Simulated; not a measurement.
# La2H6O6, PBE: a self-consistent calculation at fixed positions

Program: an electronic-structure code (development build), plane waves with its own PAW datasets. The cell is a known structure type with other elements put in, then strained and with its atoms displaced. It was generated, and needn't be a real material.

## Input

Lengths are in Å, energies in eV and positions fractional. Keys for the starting density, mixing and convergence are left out.

```yaml
crystal:
  lattice:
    - [6.342733, 0.22341, 0.037413]
    - [-2.977888, 5.413908, 0.005928]
    - [0.02129, 0.016187, 3.636472]
  atoms:
    - { symbol: La, position: [0.334802, 0.670854, 0.246456] }
    - { symbol: La, position: [0.662929, 0.331154, 0.747556] }
    - { symbol: H, position: [0.28947, 0.15001, 0.250448] }
    - { symbol: H, position: [0.14004, 0.288445, 0.74586] }
    - { symbol: H, position: [0.85578, 0.138557, 0.258813] }
    - { symbol: H, position: [0.709254, 0.843714, 0.750666] }
    - { symbol: H, position: [0.855986, 0.704935, 0.256069] }
    - { symbol: H, position: [0.152072, 0.862794, 0.76282] }
    - { symbol: O, position: [0.39654, 0.305567, 0.243078] }
    - { symbol: O, position: [0.079273, 0.391649, 0.744075] }
    - { symbol: O, position: [0.691245, 0.08674, 0.251276] }
    - { symbol: O, position: [0.607212, 0.684569, 0.750143] }
    - { symbol: O, position: [0.914851, 0.600135, 0.246132] }
    - { symbol: O, position: [0.314365, 0.922478, 0.751654] }
kpoints:
  mp_grid: { grid: [3, 3, 5], shift: [0.0, 0.0, 0.0] }
magnetization:
  spin_polarized: false
scf:
  occupations: { method: tetrahedron }
  lower_state_search: "off"
hamiltonian:
  pseudopotentials: { kind: paw }
  xc: pbe
basis:
  ecutwfc: 420
```

## Result

- Free energy: -16010.3265 eV per cell, -1143.5948 eV per atom (its zero depends on the PAW datasets)
- Valence electrons: 64
- k-points at the start of the run: 23
- Spin: not polarised

Electrons near each atom are the smooth valence density's integral over a sphere (radii in Å: La 1.40, H 0.66, O 0.95). The spheres may overlap, only waves up to 11 Å⁻¹ are summed, and the values aren't ionic charges.

| Atom | Electrons |
|---|---|
| La 1 | 8.29 |
| La 2 | 8.36 |
| H 3 | 1.28 |
| H 4 | 1.33 |
| H 5 | 1.12 |
| H 6 | 1.25 |
| H 7 | 1.32 |
| H 8 | 1.18 |
| O 9 | 5.98 |
| O 10 | 5.96 |
| O 11 | 5.92 |
| O 12 | 5.97 |
| O 13 | 5.97 |
| O 14 | 5.94 |

Long-wave Fourier components of the smooth valence density, as its integral over the cell times exp(-iG·r), in electrons:

| h k l | d, Å | Re | Im |
|---|---|---|---|
| 1 0 0 | 5.665 | -10.0 | 0.31 |
| 0 1 0 | 5.515 | -9.50 | -0.62 |
| 1 -1 0 | 5.332 | -9.73 | -0.61 |
| 0 0 1 | 3.636 | 0.19 | 0.02 |
| 1 1 0 | 3.281 | -2.62 | -0.61 |
| 2 -1 0 | 3.165 | -2.87 | 0.77 |
| 1 -2 0 | 3.087 | -2.53 | -0.21 |
| 1 0 1 | 3.080 | 0.59 | -0.33 |
| 0 1 1 | 3.047 | -0.80 | 0.19 |
| 1 0 -1 | 3.040 | -1.18 | -0.17 |
| 0 1 -1 | 3.024 | 0.84 | 0.25 |
| 1 -1 1 | 3.012 | -0.79 | 0.06 |
| 1 -1 -1 | 2.996 | 1.12 | -0.75 |
| 2 0 0 | 2.832 | -4.63 | 0.29 |

This state isn't known to be the ground state.
